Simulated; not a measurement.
# Be2BPCa, PBE0: a self-consistent calculation at fixed positions

Program: an electronic-structure code (development build), plane waves with its own PAW datasets. The cell is a crystal's, with a point defect. It was generated, and needn't be a real material.

## Input

Lengths are in Å, energies in eV and positions fractional. Keys for the starting density, mixing and convergence are left out.

```yaml
crystal:
  lattice:
    - [1.721583, 3.152286, -0.030601]
    - [-2.027581, 3.328954, -0.121387]
    - [0.153693, -0.148555, 6.377522]
  atoms:
    - { symbol: Be, position: [0.316907, 0.365586, 0.61837] }
    - { symbol: Be, position: [0.656222, 0.670517, 0.384141] }
    - { symbol: B, position: [0.297806, 0.334867, 0.250472] }
    - { symbol: P, position: [0.692537, 0.652883, 0.733649] }
    - { symbol: Ca, position: [0.022586, 0.957843, 0.995353] }
kpoints:
  mp_grid: { grid: [4, 3, 2], shift: [0, 0, 0] }
magnetization:
  spin_polarized: false
scf:
  occupations: { method: fermi_dirac }
hamiltonian:
  pseudopotentials: { kind: paw }
  xc: pbe0
basis:
  ecutwfc: 420
```

## Result

The hybrid ran on the mesh above. Its free energy and density were then corrected to a 6×5×3 mesh, by adding the change that a PBE run showed between the two meshes.

- Free energy: -2915.0448 eV per cell, -583.0090 eV per atom (its zero depends on the PAW datasets)
- Valence electrons: 22
- k-points at the start of the run: 14
- Spin: not polarised

Electrons near each atom are the smooth valence density's integral over a sphere (radii in Å: Be 1.31, B 1.15, P 1.39, Ca 1.40). The spheres may overlap, only waves up to 11 Å⁻¹ are summed, and the values aren't ionic charges.

| Atom | Electrons |
|---|---|
| Be 1 | 1.99 |
| Be 2 | 1.70 |
| B 3 | 2.38 |
| P 4 | 4.82 |
| Ca 5 | 8.63 |

Long-wave Fourier components of the smooth valence density, as its integral over the cell times exp(-iG·r), in electrons:

| h k l | d, Å | Re | Im |
|---|---|---|---|
| 0 0 1 | 6.367 | 5.86 | 1.73 |
| 0 1 0 | 3.370 | 2.98 | 2.19 |
| 1 1 0 | 3.228 | 3.10 | 0.15 |
| 0 0 2 | 3.184 | 2.59 | -0.15 |
| 1 0 0 | 3.110 | 4.10 | -0.41 |
| 0 1 -1 | 3.060 | 8.37 | 1.61 |
| 1 1 -1 | 2.930 | 4.07 | 0.78 |
| 0 1 1 | 2.904 | 3.77 | 0.95 |
| 1 1 1 | 2.830 | 7.24 | 0.84 |
| 1 0 1 | 2.813 | 3.46 | -0.91 |
| 1 0 -1 | 2.776 | 7.38 | -0.84 |
| 0 1 -2 | 2.391 | 5.57 | 0.60 |
| 1 1 -2 | 2.317 | 5.10 | 0.30 |
| 0 1 2 | 2.244 | 4.53 | 1.45 |

This state isn't known to be the ground state.
